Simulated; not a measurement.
# NiSb, r2SCAN: a self-consistent calculation at fixed positions

Program: an electronic-structure code (development build), plane waves with its own PAW datasets. The cell is a known structure type with other elements put in, at an estimated volume. It was generated, and needn't be a real material.

## Input

Lengths are in Å, energies in eV and positions fractional. Keys for the starting density, mixing and convergence are left out.

```yaml
crystal:
  lattice:
    - [0.0, 2.76931226, 2.76931226]
    - [2.76931226, 0.0, 2.76931226]
    - [2.76931226, 2.76931226, 0.0]
  atoms:
    - { symbol: Ni, position: [0.0, 0.0, 0.0], spin: 3.0 }
    - { symbol: Sb, position: [0.5, 0.5, 0.5] }
kpoints:
  mp_grid: { grid: [6, 6, 6], shift: [0.0, 0.0, 0.0] }
magnetization:
  spin_polarized: true
scf:
  occupations: { method: gaussian, width: 0.0668 }
hamiltonian:
  pseudopotentials: { kind: paw }
  xc: r2scan
basis:
  ecutwfc: 500
```

## Result

- Free energy: -12343.9826 eV per cell, -6171.9913 eV per atom (its zero depends on the PAW datasets)
- Energy extrapolated to zero smearing: -12343.9805 eV per cell
- Valence electrons: 33
- k-points at the start of the run: 16
- Spin: collinear
- Total spin moment of the cell: about 0.5 μB

Electrons near each atom are the smooth valence density's integral over a sphere (radii in Å: Ni 1.38, Sb 1.40). The spheres may overlap, only waves up to 11 Å⁻¹ are summed, and the values aren't ionic charges. The spin moments are the program's own, from other spheres that don't overlap.

| Atom | Electrons | Spin moment, μB |
|---|---|---|
| Ni 1 | 17.36 | 0.45 |
| Sb 2 | 13.01 | 0.00 |

Long-wave Fourier components of the smooth valence density, as its integral over the cell times exp(-iG·r), in electrons:

| h k l | d, Å | Re | Im |
|---|---|---|---|
| 0 0 1 | 3.198 | 4.72 | 0.00 |
| 0 1 0 | 3.198 | 4.72 | 0.00 |
| 1 0 0 | 3.198 | 4.72 | 0.00 |
| 1 1 1 | 3.198 | 4.72 | 0.00 |
| 0 1 1 | 2.769 | 21.3 | 0.00 |
| 1 0 1 | 2.769 | 21.3 | 0.00 |
| 1 1 0 | 2.769 | 21.3 | 0.00 |
| 0 1 -1 | 1.958 | 16.0 | 0.00 |
| 1 0 -1 | 1.958 | 16.0 | 0.00 |
| 1 1 2 | 1.958 | 16.0 | 0.00 |
| 1 -1 0 | 1.958 | 16.0 | 0.00 |
| 1 2 1 | 1.958 | 16.0 | 0.00 |
| 2 1 1 | 1.958 | 16.0 | 0.00 |
| 0 1 2 | 1.670 | 4.27 | 0.00 |

This state isn't known to be the ground state.
